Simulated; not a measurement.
# N6Rb2, LDA: a self-consistent calculation at fixed positions

Program: an electronic-structure code (development build), plane waves with its own PAW datasets. The cell is disordered. It was generated, and needn't be a real material.

## Input

Lengths are in Å, energies in eV and positions fractional. Keys for the starting density, mixing and convergence are left out.

```yaml
crystal:
  lattice:
    - [4.714364, 0.210189, -0.063097]
    - [-0.007718, 5.036093, -0.657788]
    - [-0.273954, -0.076453, 6.342031]
  atoms:
    - { symbol: "N", position: [0.273579, 0.643151, 0.424144] }
    - { symbol: "N", position: [0.597652, 0.309815, 0.59996] }
    - { symbol: Rb, position: [0.429508, 0.621203, 0.988909] }
    - { symbol: Rb, position: [0.964306, 0.177544, 0.250721] }
    - { symbol: "N", position: [0.576966, 0.794096, 0.607383] }
    - { symbol: "N", position: [0.872141, 0.712585, 0.423929] }
    - { symbol: "N", position: [0.279056, 0.100289, 0.64271] }
    - { symbol: "N", position: [0.929168, 0.343063, 0.816897] }
kpoints:
  mp_grid: { grid: [4, 4, 3], shift: [0.0, 0.5, 0.0] }
magnetization:
  spin_polarized: false
scf:
  occupations: { method: fermi_dirac }
  lower_state_search: "off"
hamiltonian:
  pseudopotentials: { kind: paw }
  xc: lda
basis:
  ecutwfc: 420
```

## Result

- Free energy: -8565.1310 eV per cell, -1070.6414 eV per atom (its zero depends on the PAW datasets)
- Energy extrapolated to zero smearing: -8565.0308 eV per cell
- Valence electrons: 48
- k-points at the start of the run: 24
- Spin: not polarised

Electrons near each atom are the smooth valence density's integral over a sphere (radii in Å: N 1.02, Rb 1.40). The spheres may overlap, only waves up to 11 Å⁻¹ are summed, and the values aren't ionic charges.

| Atom | Electrons |
|---|---|
| N 1 | 4.25 |
| N 2 | 4.19 |
| Rb 3 | 7.48 |
| Rb 4 | 7.49 |
| N 5 | 4.23 |
| N 6 | 4.29 |
| N 7 | 4.19 |
| N 8 | 4.21 |

Long-wave Fourier components of the smooth valence density, as its integral over the cell times exp(-iG·r), in electrons:

| h k l | d, Å | Re | Im |
|---|---|---|---|
| 0 0 1 | 6.277 | -9.15 | 2.38 |
| 0 1 0 | 5.025 | -4.96 | 0.12 |
| 1 0 0 | 4.709 | -1.11 | -0.33 |
| 0 1 -1 | 4.219 | -6.29 | -1.11 |
| 1 0 -1 | 3.863 | 0.28 | 6.40 |
| 0 1 1 | 3.681 | -0.86 | -2.79 |
| 1 0 1 | 3.677 | 0.20 | -9.04 |
| 1 1 0 | 3.501 | 5.32 | -8.52 |
| 1 -1 0 | 3.374 | 0.69 | 7.46 |
| 1 1 -1 | 3.250 | 1.70 | 0.70 |
| 0 0 2 | 3.138 | 2.39 | -0.70 |
| 1 -1 1 | 3.045 | 4.23 | 4.78 |
| 1 -1 -1 | 2.904 | -4.13 | 8.65 |
| 1 1 1 | 2.895 | 7.84 | -7.96 |

This state isn't known to be the ground state.
